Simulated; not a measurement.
# P4Sc4, PBE: a self-consistent calculation at fixed positions

Program: an electronic-structure code (development build), plane waves with its own PAW datasets. The cell is strained, with displaced atoms. It was generated, and needn't be a real material.

## Input

Lengths are in Å, energies in eV and positions fractional. Keys for the starting density, mixing and convergence are left out.

```yaml
crystal:
  lattice:
    - [-2.727736, 5.332171, 2.647949]
    - [2.72313, -2.654411, 5.267942]
    - [2.679171, 2.635533, 0.01254]
  atoms:
    - { symbol: P, position: [0.246369, 0.3686, 0.866836] }
    - { symbol: P, position: [0.244889, 0.865486, 0.394546] }
    - { symbol: P, position: [0.755254, 0.113847, 0.630641] }
    - { symbol: P, position: [0.742431, 0.623571, 0.099093] }
    - { symbol: Sc, position: [0.02674, 0.997725, 0.993381] }
    - { symbol: Sc, position: [0.964032, 0.489234, 0.508856] }
    - { symbol: Sc, position: [0.507268, 0.764985, 0.707117] }
    - { symbol: Sc, position: [0.520174, 0.275514, 0.261757] }
kpoints:
  mp_grid: { grid: [3, 3, 5], shift: [0.0, 0.0, 0.5] }
magnetization:
  spin_polarized: false
scf:
  occupations: { method: fermi_dirac }
  lower_state_search: "off"
hamiltonian:
  pseudopotentials: { kind: paw }
  xc: pbe
basis:
  ecutwfc: 420
```

## Result

- Free energy: -11577.4023 eV per cell, -1447.1753 eV per atom (its zero depends on the PAW datasets)
- Energy extrapolated to zero smearing: -11577.3830 eV per cell
- Valence electrons: 64
- k-points at the start of the run: 23
- Spin: not polarised

Electrons near each atom are the smooth valence density's integral over a sphere (radii in Å: P 1.39, Sc 1.40). The spheres may overlap, only waves up to 11 Å⁻¹ are summed, and the values aren't ionic charges.

| Atom | Electrons |
|---|---|
| P 1 | 4.60 |
| P 2 | 4.67 |
| P 3 | 4.69 |
| P 4 | 4.78 |
| Sc 5 | 9.64 |
| Sc 6 | 9.61 |
| Sc 7 | 9.65 |
| Sc 8 | 9.62 |

Long-wave Fourier components of the smooth valence density, as the integral over the cell of the density times exp(-iG·r), in electrons:

| h k l | d, Å | Re | Im |
|---|---|---|---|
| 0 1 0 | 6.377 | -0.49 | -0.21 |
| 1 0 0 | 6.179 | -0.12 | 2.11 |
| 1 -1 0 | 4.933 | 0.18 | -2.56 |
| 1 1 0 | 4.067 | 1.50 | -3.73 |
| 0 0 1 | 3.604 | -2.46 | 1.19 |
| 1 0 1 | 3.586 | 2.90 | -1.34 |
| 0 1 1 | 3.234 | -0.13 | 0.87 |
| 0 2 0 | 3.188 | 0.31 | 4.42 |
| 1 -1 1 | 3.185 | 0.62 | -2.08 |
| 2 0 0 | 3.090 | 16.7 | -1.83 |
| 1 -2 0 | 3.083 | 17.6 | 2.10 |
| 1 1 1 | 3.070 | 17.3 | -1.27 |
| 0 1 -1 | 3.050 | 17.5 | -2.50 |
| 2 -1 0 | 3.016 | 0.41 | -4.35 |

This state isn't known to be the ground state.
